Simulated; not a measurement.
# EuCd, PBE: a self-consistent calculation at fixed positions

Program: an electronic-structure code (development build), plane waves with its own PAW datasets. The cell is a known structure type with other elements put in, then strained and with its atoms displaced. It was generated, and needn't be a real material.

## Input

Lengths are in Å, energies in eV and positions fractional. Keys for the starting density, mixing and convergence are left out.

```yaml
crystal:
  lattice:
    - [4.084762, 0.033037, 0.055182]
    - [0.033037, 4.172894, -0.034117]
    - [0.055182, -0.034117, 4.082539]
  atoms:
    - { symbol: Eu, position: [0.999105, 0.028397, 0.049008] }
    - { symbol: Cd, position: [0.511755, 0.539967, 0.495446] }
kpoints:
  mp_grid: { grid: [5, 4, 5], shift: [0.0, 0.5, 0.5] }
magnetization:
  spin_polarized: false
scf:
  occupations: { method: fermi_dirac }
  lower_state_search: "off"
hamiltonian:
  pseudopotentials: { kind: paw }
  xc: pbe
basis:
  ecutwfc: 420
```

## Result

- Free energy: -17014.7288 eV per cell, -8507.3644 eV per atom (its zero depends on the PAW datasets)
- Energy extrapolated to zero smearing: -17014.2736 eV per cell
- Valence electrons: 37
- k-points at the start of the run: 50
- Spin: not polarised

Electrons near each atom are the smooth valence density's integral over a sphere (radii in Å: Eu 1.40, Cd 1.40). The spheres may overlap, only waves up to 11 Å⁻¹ are summed, and the values aren't ionic charges.

| Atom | Electrons |
|---|---|
| Eu 1 | 14.64 |
| Cd 2 | 18.68 |

Long-wave Fourier components of the smooth valence density, as its integral over the cell times exp(-iG·r), in electrons:

| h k l | d, Å | Re | Im |
|---|---|---|---|
| 0 1 0 | 4.172 | -3.63 | 1.84 |
| 1 0 0 | 4.083 | -3.92 | 1.25 |
| 0 0 1 | 4.081 | -4.52 | -4.11 |
| 1 1 0 | 2.942 | 21.9 | -5.86 |
| 0 1 -1 | 2.942 | 22.1 | -2.44 |
| 1 0 1 | 2.927 | 22.2 | -3.40 |
| 1 -1 0 | 2.895 | 22.1 | 4.01 |
| 0 1 1 | 2.893 | 21.0 | -7.24 |
| 1 0 -1 | 2.848 | 21.6 | 1.51 |
| 1 -1 1 | 2.396 | -3.23 | -3.24 |
| 1 1 1 | 2.396 | -3.80 | -0.33 |
| 1 1 -1 | 2.378 | -2.77 | 4.88 |
| 1 -1 -1 | 2.327 | -4.13 | 1.93 |
| 0 2 0 | 2.086 | 14.5 | -6.91 |

This state isn't known to be the ground state.
